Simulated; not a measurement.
# B4Tm, r2SCAN: a self-consistent calculation at fixed positions

Program: an electronic-structure code (development build), plane waves with its own PAW datasets. The cell is a crystal's, with a point defect. It was generated, and needn't be a real material.

## Input

Lengths are in Å, energies in eV and positions fractional. Keys for the starting density, mixing and convergence are left out.

```yaml
crystal:
  lattice:
    - [3.356281, 0.004208, -3.581702]
    - [-1.68139, 2.909318, -0.006424]
    - [3.364306, -0.007079, 3.589179]
  atoms:
    - { symbol: B, position: [0.418147, 0.668789, 0.928345] }
    - { symbol: B, position: [0.911731, 0.659421, 0.408199] }
    - { symbol: B, position: [0.069032, 0.328399, 0.574899] }
    - { symbol: B, position: [0.578998, 0.35434, 0.092696] }
    - { symbol: Tm, position: [0.007129, 0.012479, 0.006419] }
  symmetry: { detect: false, time_reversal: true }
kpoints:
  mp_grid: { grid: [4, 6, 4], shift: [0.5, 0.0, 0.0] }
magnetization:
  spin_polarized: true
scf:
  occupations: { method: gaussian, width: 0.0788 }
  lower_state_search: "off"
hamiltonian:
  pseudopotentials: { kind: paw }
  xc: r2scan
basis:
  ecutwfc: 500
```

## Result

- Free energy: -13547.2703 eV per cell, -2709.4541 eV per atom (its zero depends on the PAW datasets)
- Energy extrapolated to zero smearing: -13547.2660 eV per cell
- Valence electrons: 35
- k-points at the start of the run: 48
- Spin: collinear
- Total spin moment of the cell: about 1.8 μB

Electrons near each atom are the smooth valence density's integral over a sphere (radii in Å: B 1.15, Tm 1.40). The spheres may overlap, only waves up to 11 Å⁻¹ are summed, and the values aren't ionic charges. The spin moments are the program's own, from other spheres that don't overlap.

| Atom | Electrons | Spin moment, μB |
|---|---|---|
| B 1 | 2.67 | -0.01 |
| B 2 | 2.75 | 0.00 |
| B 3 | 2.66 | -0.01 |
| B 4 | 2.75 | 0.01 |
| Tm 5 | 20.92 | 1.82 |

Long-wave Fourier components of the smooth valence density, as its integral over the cell times exp(-iG·r), in electrons:

| h k l | d, Å | Re | Im |
|---|---|---|---|
| 0 0 1 | 4.519 | 18.8 | -1.22 |
| 1 0 0 | 4.517 | 18.8 | -0.65 |
| 1 0 -1 | 3.585 | 10.2 | -0.37 |
| 0 1 -1 | 3.047 | 15.5 | -0.64 |
| 1 -1 0 | 3.038 | 15.8 | 0.50 |
| 1 -1 1 | 2.911 | 13.2 | -0.20 |
| 1 0 1 | 2.909 | 12.7 | -1.41 |
| 0 1 0 | 2.909 | 12.7 | -1.15 |
| 0 1 -2 | 2.264 | 14.2 | 0.03 |
| 1 1 -1 | 2.262 | 14.3 | -1.00 |
| 0 0 2 | 2.259 | 14.3 | -1.04 |
| 2 0 0 | 2.258 | 14.4 | -1.05 |
| 2 -1 0 | 2.256 | 14.0 | -0.01 |
| 1 -1 -1 | 2.255 | 14.3 | 1.06 |

This state isn't known to be the ground state. An open f shell has many self-consistent states, and a run often ends in a higher one.
